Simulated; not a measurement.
# Mg2In2, r2SCAN: a self-consistent calculation at fixed positions

Program: an electronic-structure code (development build), plane waves with its own PAW datasets. The cell matches entry 1538230 of the Crystallography Open Database, at 1.000 times its volume per atom.

## Input

Lengths are in Å, energies in eV and positions fractional. Keys for the starting density, mixing and convergence are left out.

```yaml
crystal:
  lattice:
    - [4.5805422, 0.0, 0.0]
    - [0.0, 4.5805422, 0.0]
    - [0.0, 0.0, 4.39251994]
  atoms:
    - { symbol: Mg, position: [0.0, 0.5, 0.5] }
    - { symbol: Mg, position: [0.5, 0.0, 0.5] }
    - { symbol: In, position: [0.0, 0.0, 0.0] }
    - { symbol: In, position: [0.5, 0.5, 0.0] }
kpoints:
  mp_grid: { grid: [4, 4, 4], shift: [0.0, 0.0, 0.5] }
magnetization:
  spin_polarized: false
scf:
  occupations: { method: fermi_dirac }
  lower_state_search: "off"
hamiltonian:
  pseudopotentials: { kind: paw }
  xc: r2scan
basis:
  ecutwfc: 500
```

## Result

- Free energy: -15076.9257 eV per cell, -3769.2314 eV per atom (its zero depends on the PAW datasets)
- Energy extrapolated to zero smearing: -15076.8872 eV per cell
- Valence electrons: 46
- k-points at the start of the run: 12
- Spin: not polarised

Electrons near each atom are the smooth valence density's integral over a sphere (radii in Å: Mg 1.40, In 1.40). The spheres may overlap, only waves up to 11 Å⁻¹ are summed, and the values aren't ionic charges.

| Atom | Electrons |
|---|---|
| Mg 1 | 8.82 |
| Mg 2 | 8.82 |
| In 3 | 11.49 |
| In 4 | 11.49 |

Long-wave Fourier components of the smooth valence density, as its integral over the cell times exp(-iG·r), in electrons:

| h k l | d, Å | Re | Im |
|---|---|---|---|
| 0 0 1 | 4.393 | 3.28 | 0.00 |
| 1 1 0 | 3.239 | 1.64 | 0.00 |
| 1 -1 0 | 3.239 | 1.64 | 0.00 |
| 1 1 1 | 2.607 | 26.3 | 0.00 |
| 1 1 -1 | 2.607 | 26.3 | 0.00 |
| 1 -1 1 | 2.607 | 26.3 | 0.00 |
| 1 -1 -1 | 2.607 | 26.3 | 0.00 |
| 0 2 0 | 2.290 | 23.7 | 0.00 |
| 2 0 0 | 2.290 | 23.7 | 0.00 |
| 0 0 2 | 2.196 | 22.8 | 0.00 |
| 0 2 1 | 2.031 | -2.00 | 0.00 |
| 0 2 -1 | 2.031 | -2.00 | 0.00 |
| 2 0 1 | 2.031 | -2.00 | 0.00 |
| 2 0 -1 | 2.031 | -2.00 | 0.00 |

This state isn't known to be the ground state.
